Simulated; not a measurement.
# Si2Cr6, r2SCAN: a self-consistent calculation at fixed positions

Program: an electronic-structure code (development build), plane waves with its own PAW datasets. The cell matches entry 1010032 of the Crystallography Open Database, at 0.967 times its volume per atom.

## Input

Lengths are in Å, energies in eV and positions fractional. Keys for the starting density, mixing and convergence are left out.

```yaml
crystal:
  lattice:
    - [4.50454912, 0.0, 0.0]
    - [0.0, 4.50454912, 0.0]
    - [0.0, 0.0, 4.50454912]
  atoms:
    - { symbol: Si, position: [0.0, 0.0, 0.0] }
    - { symbol: Si, position: [0.5, 0.5, 0.5] }
    - { symbol: Cr, position: [0.0, 0.5, 0.25] }
    - { symbol: Cr, position: [0.0, 0.5, 0.75] }
    - { symbol: Cr, position: [0.25, 0.0, 0.5] }
    - { symbol: Cr, position: [0.75, 0.0, 0.5] }
    - { symbol: Cr, position: [0.5, 0.75, 0.0] }
    - { symbol: Cr, position: [0.5, 0.25, 0.0] }
kpoints:
  mp_grid: { grid: [4, 4, 4], shift: [0.5, 0.5, 0.5] }
magnetization:
  spin_polarized: false
scf:
  occupations: { method: fermi_dirac }
  lower_state_search: "off"
hamiltonian:
  pseudopotentials: { kind: paw }
  xc: r2scan
basis:
  ecutwfc: 500
```

## Result

- Free energy: -21575.7290 eV per cell, -2696.9661 eV per atom (its zero depends on the PAW datasets)
- Energy extrapolated to zero smearing: -21575.6513 eV per cell
- Valence electrons: 92
- k-points at the start of the run: 4
- Spin: not polarised

Electrons near each atom are the smooth valence density's integral over a sphere (radii in Å: Si 1.40, Cr 1.40). The spheres may overlap, only waves up to 11 Å⁻¹ are summed, and the values aren't ionic charges.

| Atom | Electrons |
|---|---|
| Si 1 | 4.09 |
| Si 2 | 4.09 |
| Cr 3 | 14.09 |
| Cr 4 | 14.09 |
| Cr 5 | 14.09 |
| Cr 6 | 14.09 |
| Cr 7 | 14.09 |
| Cr 8 | 14.09 |

Long-wave Fourier components of the smooth valence density, as its integral over the cell times exp(-iG·r), in electrons:

| h k l | d, Å | Re | Im |
|---|---|---|---|
| 0 1 1 | 3.185 | -17.0 | 0.00 |
| 0 1 -1 | 3.185 | -17.0 | 0.00 |
| 1 0 1 | 3.185 | -17.0 | 0.00 |
| 1 0 -1 | 3.185 | -17.0 | 0.00 |
| 1 1 0 | 3.185 | -17.0 | 0.00 |
| 1 -1 0 | 3.185 | -17.0 | 0.00 |
| 0 0 2 | 2.252 | 15.4 | 0.00 |
| 0 2 0 | 2.252 | 15.4 | 0.00 |
| 2 0 0 | 2.252 | 15.4 | 0.00 |
| 0 1 2 | 2.014 | 26.3 | 0.00 |
| 0 1 -2 | 2.014 | 26.3 | 0.00 |
| 0 2 1 | 2.014 | -26.3 | 0.00 |
| 0 2 -1 | 2.014 | -26.3 | 0.00 |
| 1 0 2 | 2.014 | -26.3 | 0.00 |

This state isn't known to be the ground state.
